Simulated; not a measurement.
# Co2O6Ca2, r2SCAN: a self-consistent calculation at fixed positions

Program: an electronic-structure code (development build), plane waves with its own PAW datasets. The cell is a known structure type with other elements put in, at an estimated volume. It was generated, and needn't be a real material.

## Input

Lengths are in Å, energies in eV and positions fractional. Keys for the starting density, mixing and convergence are left out.

```yaml
crystal:
  lattice:
    - [0.0, 3.82418594, 3.82418594]
    - [3.82418594, 0.0, 3.82418594]
    - [3.82418594, 3.82418594, 0.0]
  atoms:
    - { symbol: Co, position: [0.0, 0.0, 0.0], spin: 5.0 }
    - { symbol: Co, position: [0.5, 0.5, 0.5], spin: -5.0 }
    - { symbol: O, position: [0.75, 0.25, 0.25] }
    - { symbol: O, position: [0.25, 0.75, 0.75] }
    - { symbol: O, position: [0.25, 0.75, 0.25] }
    - { symbol: O, position: [0.75, 0.25, 0.75] }
    - { symbol: O, position: [0.25, 0.25, 0.75] }
    - { symbol: O, position: [0.75, 0.75, 0.25] }
    - { symbol: Ca, position: [0.25, 0.25, 0.25] }
    - { symbol: Ca, position: [0.75, 0.75, 0.75] }
kpoints:
  mp_grid: { grid: [4, 4, 4], shift: [0.0, 0.0, 0.0] }
magnetization:
  spin_polarized: true
scf:
  occupations: { method: gaussian, width: 0.0745 }
hamiltonian:
  pseudopotentials: { kind: paw }
  xc: r2scan
basis:
  ecutwfc: 500
```

## Result

- Free energy: -17321.1610 eV per cell, -1732.1161 eV per atom (its zero depends on the PAW datasets)
- Energy extrapolated to zero smearing: -17321.1575 eV per cell
- Valence electrons: 90
- k-points at the start of the run: 36 (the crystal's symmetry wasn't imposed)
- Spin: collinear
- Total spin moment of the cell: about 5.5 μB

Electrons near each atom are the smooth valence density's integral over a sphere (radii in Å: Co 1.39, O 0.95, Ca 1.40). The spheres may overlap, only waves up to 11 Å⁻¹ are summed, and the values aren't ionic charges. The spin moments are the program's own, from other spheres that don't overlap.

| Atom | Electrons | Spin moment, μB |
|---|---|---|
| Co 1 | 17.56 | 2.21 |
| Co 2 | 17.57 | 2.13 |
| O 3 | 5.67 | 0.12 |
| O 4 | 5.67 | 0.12 |
| O 5 | 5.66 | 0.14 |
| O 6 | 5.66 | 0.14 |
| O 7 | 5.67 | 0.12 |
| O 8 | 5.67 | 0.12 |
| Ca 9 | 8.33 | 0.00 |
| Ca 10 | 8.33 | 0.00 |

Long-wave Fourier components of the smooth valence density, as the integral over the cell of the density times exp(-iG·r), in electrons:

| h k l | d, Å | Re | Im |
|---|---|---|---|
| 0 1 1 | 3.824 | 24.1 | 0.00 |
| 1 0 1 | 3.824 | 24.1 | 0.00 |
| 1 1 0 | 3.824 | 24.1 | 0.00 |
| 0 1 -1 | 2.704 | 25.0 | 0.00 |
| 1 0 -1 | 2.704 | 25.1 | 0.00 |
| 1 1 2 | 2.704 | 25.0 | 0.00 |
| 1 2 1 | 2.704 | 25.1 | 0.00 |
| 1 -1 0 | 2.704 | 25.0 | 0.00 |
| 2 1 1 | 2.704 | 25.0 | 0.00 |
| 0 1 2 | 2.306 | -0.03 | 0.00 |
| 0 2 1 | 2.306 | -0.03 | 0.00 |
| 1 0 2 | 2.306 | 0.04 | 0.00 |
| 1 2 2 | 2.306 | -0.03 | 0.00 |
| 2 0 1 | 2.306 | 0.04 | 0.00 |

This state isn't known to be the ground state.
